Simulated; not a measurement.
# OsCoSc2, PBE: a self-consistent calculation at fixed positions

Program: an electronic-structure code (development build), plane waves with its own PAW datasets. The cell is a known structure type with other elements put in, then strained and with its atoms displaced. It was generated, and needn't be a real material.

## Input

Lengths are in Å, energies in eV and positions fractional. Keys for the starting density, mixing and convergence are left out.

```yaml
crystal:
  lattice:
    - [3.038992, 0.046665, 0.003678]
    - [0.046665, 3.081726, -0.002585]
    - [0.007854, -0.00552, 6.537328]
  atoms:
    - { symbol: Os, position: [0.996607, 0.987684, 0.502302] }
    - { symbol: Co, position: [0.00997, 0.998071, 0.997401] }
    - { symbol: Sc, position: [0.493872, 0.51458, 0.224055] }
    - { symbol: Sc, position: [0.509557, 0.491207, 0.780908] }
kpoints:
  mp_grid: { grid: [6, 6, 3], shift: [0.5, 0.5, 0.5] }
magnetization:
  spin_polarized: false
scf:
  occupations: { method: fermi_dirac }
  lower_state_search: "off"
hamiltonian:
  pseudopotentials: { kind: paw }
  xc: pbe
basis:
  ecutwfc: 420
```

## Result

- Free energy: -20783.2454 eV per cell, -5195.8113 eV per atom (its zero depends on the PAW datasets)
- Energy extrapolated to zero smearing: -20783.1957 eV per cell
- Valence electrons: 55
- k-points at the start of the run: 54
- Spin: not polarised

Electrons near each atom are the smooth valence density's integral over a sphere (radii in Å: Os 1.40, Co 1.39, Sc 1.40). The spheres may overlap, only waves up to 11 Å⁻¹ are summed, and the values aren't ionic charges.

| Atom | Electrons |
|---|---|
| Os 1 | 14.79 |
| Co 2 | 16.91 |
| Sc 3 | 9.97 |
| Sc 4 | 10.01 |

Long-wave Fourier components of the smooth valence density, as its integral over the cell times exp(-iG·r), in electrons:

| h k l | d, Å | Re | Im |
|---|---|---|---|
| 0 0 1 | 6.537 | 5.14 | 0.41 |
| 0 0 2 | 3.269 | 10.2 | 0.55 |
| 0 1 0 | 3.081 | 9.17 | 1.13 |
| 1 0 0 | 3.038 | 9.08 | -0.46 |
| 0 1 -1 | 2.789 | 0.83 | -0.81 |
| 0 1 1 | 2.785 | 2.55 | -0.15 |
| 1 0 1 | 2.758 | 1.12 | -0.56 |
| 1 0 -1 | 2.752 | 2.25 | -1.26 |
| 0 1 -2 | 2.244 | 25.2 | 0.55 |
| 0 1 2 | 2.240 | 25.6 | 0.32 |
| 1 0 2 | 2.228 | 25.1 | -0.72 |
| 1 0 -2 | 2.223 | 25.3 | -0.51 |
| 1 1 0 | 2.197 | 25.5 | -0.19 |
| 0 0 3 | 2.179 | -0.21 | 0.97 |

This state isn't known to be the ground state.
